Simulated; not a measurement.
# Sb7Te8Se4, r2SCAN: a self-consistent calculation at fixed positions

Program: an electronic-structure code (development build), plane waves with its own PAW datasets. The cell is a crystal's, with a point defect. It was generated, and needn't be a real material.

## Input

Lengths are in Å, energies in eV and positions fractional. Keys for the starting density, mixing and convergence are left out.

```yaml
crystal:
  lattice:
    - [4.200463, 7.350687, -0.088727]
    - [-4.399908, 7.465836, -0.253963]
    - [0.230099, -2.705138, 10.302187]
  atoms:
    - { symbol: Sb, position: [0.184301, 0.195475, 0.177036] }
    - { symbol: Sb, position: [0.164237, 0.739602, 0.156526] }
    - { symbol: Sb, position: [0.721539, 0.1947, 0.203731] }
    - { symbol: Sb, position: [0.658554, 0.720562, 0.147455] }
    - { symbol: Sb, position: [0.261251, 0.346484, 0.830679] }
    - { symbol: Sb, position: [0.278742, 0.840396, 0.81151] }
    - { symbol: Sb, position: [0.759224, 0.850799, 0.818453] }
    - { symbol: Te, position: [0.412635, 0.361459, 0.353378] }
    - { symbol: Te, position: [0.403196, 0.878614, 0.364063] }
    - { symbol: Te, position: [0.920808, 0.396384, 0.368229] }
    - { symbol: Te, position: [0.920211, 0.900973, 0.369866] }
    - { symbol: Te, position: [0.107356, 0.162515, 0.624736] }
    - { symbol: Te, position: [0.117588, 0.607465, 0.639136] }
    - { symbol: Te, position: [0.592588, 0.066971, 0.653287] }
    - { symbol: Te, position: [0.592932, 0.606528, 0.650291] }
    - { symbol: Se, position: [0.995387, 0.015253, 0.000327] }
    - { symbol: Se, position: [0.960251, 0.511307, 0.971124] }
    - { symbol: Se, position: [0.516063, 0.020794, 0.957863] }
    - { symbol: Se, position: [0.547788, 0.458375, 0.001946] }
kpoints:
  mp_grid: { grid: [3, 3, 2], shift: [0.5, 0.0, 0.5] }
magnetization:
  spin_polarized: false
scf:
  occupations: { method: fermi_dirac }
  lower_state_search: "off"
hamiltonian:
  pseudopotentials: { kind: paw }
  xc: r2scan
basis:
  ecutwfc: 500
```

## Result

- Free energy: -123363.3466 eV per cell, -6492.8077 eV per atom (its zero depends on the PAW datasets)
- Energy extrapolated to zero smearing: -123363.1579 eV per cell
- Valence electrons: 297
- k-points at the start of the run: 9
- Spin: not polarised

Electrons near each atom are the smooth valence density's integral over a sphere (radii in Å: Sb 1.40, Te 1.40, Se 1.40). The spheres may overlap, only waves up to 11 Å⁻¹ are summed, and the values aren't ionic charges.

| Atom | Electrons |
|---|---|
| Sb 1 | 12.83 |
| Sb 2 | 12.78 |
| Sb 3 | 12.87 |
| Sb 4 | 12.76 |
| Sb 5 | 12.88 |
| Sb 6 | 12.82 |
| Sb 7 | 13.14 |
| Te 8 | 14.01 |
| Te 9 | 13.92 |
| Te 10 | 13.98 |
| Te 11 | 13.97 |
| Te 12 | 13.94 |
| Te 13 | 13.99 |
| Te 14 | 14.10 |
| Te 15 | 13.94 |
| Se 16 | 14.91 |
| Se 17 | 14.84 |
| Se 18 | 15.07 |
| Se 19 | 14.81 |

Long-wave Fourier components of the smooth valence density, as the integral over the cell of the density times exp(-iG·r), in electrons:

| h k l | d, Å | Re | Im |
|---|---|---|---|
| 0 0 1 | 10.232 | 27.8 | -2.99 |
| 0 1 0 | 7.410 | 12.9 | 4.61 |
| 1 0 0 | 7.307 | -0.79 | -7.18 |
| 1 1 0 | 7.121 | -14.7 | 1.36 |
| 1 1 -1 | 6.787 | 8.61 | 27.3 |
| 0 1 -1 | 6.575 | 16.9 | 3.97 |
| 1 0 -1 | 6.280 | -12.1 | 15.6 |
| 1 0 1 | 5.660 | 7.67 | -2.08 |
| 0 1 1 | 5.556 | -10.4 | 4.78 |
| 1 1 1 | 5.210 | -8.30 | -20.8 |
| 0 0 2 | 5.116 | -13.9 | 1.42 |
| 1 1 -2 | 4.834 | 17.7 | 6.10 |
| 0 1 -2 | 4.605 | -10.9 | -12.5 |
| 1 0 -2 | 4.425 | 5.36 | 15.0 |

This state isn't known to be the ground state.
